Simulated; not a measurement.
# Zn2N2O6, PBE: a self-consistent calculation at fixed positions

Program: an electronic-structure code (development build), plane waves with its own PAW datasets. The cell is a known structure type with other elements put in, at an estimated volume. It was generated, and needn't be a real material.

## Input

Lengths are in Å, energies in eV and positions fractional. Keys for the starting density, mixing and convergence are left out.

```yaml
crystal:
  lattice:
    - [4.701117, 0.0, 0.0]
    - [-2.350559, 4.071294, 0.0]
    - [-2.350559, 1.357098, 5.060339]
  atoms:
    - { symbol: Zn, position: [0.0, 0.0, 0.0] }
    - { symbol: Zn, position: [0.5, 0.5, 0.5] }
    - { symbol: "N", position: [0.25, 0.75, 0.75] }
    - { symbol: "N", position: [0.75, 0.25, 0.25] }
    - { symbol: O, position: [0.5264, 0.75, 0.75] }
    - { symbol: O, position: [0.25, 0.0264, 0.75] }
    - { symbol: O, position: [0.9736, 0.4736, 0.75] }
    - { symbol: O, position: [0.4736, 0.25, 0.25] }
    - { symbol: O, position: [0.75, 0.9736, 0.25] }
    - { symbol: O, position: [0.0264, 0.5264, 0.25] }
kpoints:
  mp_grid: { grid: [5, 5, 4], shift: [0.5, 0.5, 0.0] }
magnetization:
  spin_polarized: false
scf:
  occupations: { method: fermi_dirac }
  lower_state_search: "off"
hamiltonian:
  pseudopotentials: { kind: paw }
  xc: pbe
basis:
  ecutwfc: 420
```

## Result

- Free energy: -10799.4894 eV per cell, -1079.9489 eV per atom (its zero depends on the PAW datasets)
- Energy extrapolated to zero smearing: -10799.4224 eV per cell
- Valence electrons: 70
- k-points at the start of the run: 33
- Spin: not polarised

Electrons near each atom are the smooth valence density's integral over a sphere (radii in Å: Zn 1.40, N 1.02, O 0.95). The spheres may overlap, only waves up to 11 Å⁻¹ are summed, and the values aren't ionic charges.

| Atom | Electrons |
|---|---|
| Zn 1 | 11.39 |
| Zn 2 | 11.39 |
| N 3 | 6.37 |
| N 4 | 6.37 |
| O 5 | 5.95 |
| O 6 | 5.95 |
| O 7 | 5.95 |
| O 8 | 5.95 |
| O 9 | 5.95 |
| O 10 | 5.95 |

Long-wave Fourier components of the smooth valence density, as its integral over the cell times exp(-iG·r), in electrons:

| h k l | d, Å | Re | Im |
|---|---|---|---|
| 0 1 1 | 3.588 | 4.93 | 0.00 |
| 1 -1 0 | 3.588 | 4.93 | 0.00 |
| 1 0 -1 | 3.588 | 4.93 | 0.00 |
| 0 1 -1 | 2.776 | 27.1 | 0.00 |
| 1 0 1 | 2.776 | 27.1 | 0.00 |
| 1 -1 -2 | 2.776 | 27.1 | 0.00 |
| 0 0 2 | 2.530 | -12.8 | 0.00 |
| 1 1 0 | 2.351 | 10.0 | 0.00 |
| 1 -2 -1 | 2.351 | 10.0 | 0.00 |
| 2 -1 -1 | 2.351 | 10.0 | 0.00 |
| 1 1 1 | 2.132 | 15.1 | 0.00 |
| 1 1 -1 | 2.132 | -15.1 | 0.00 |
| 1 -2 0 | 2.132 | 15.1 | 0.00 |
| 1 -2 -2 | 2.132 | -15.1 | 0.00 |

This state isn't known to be the ground state.
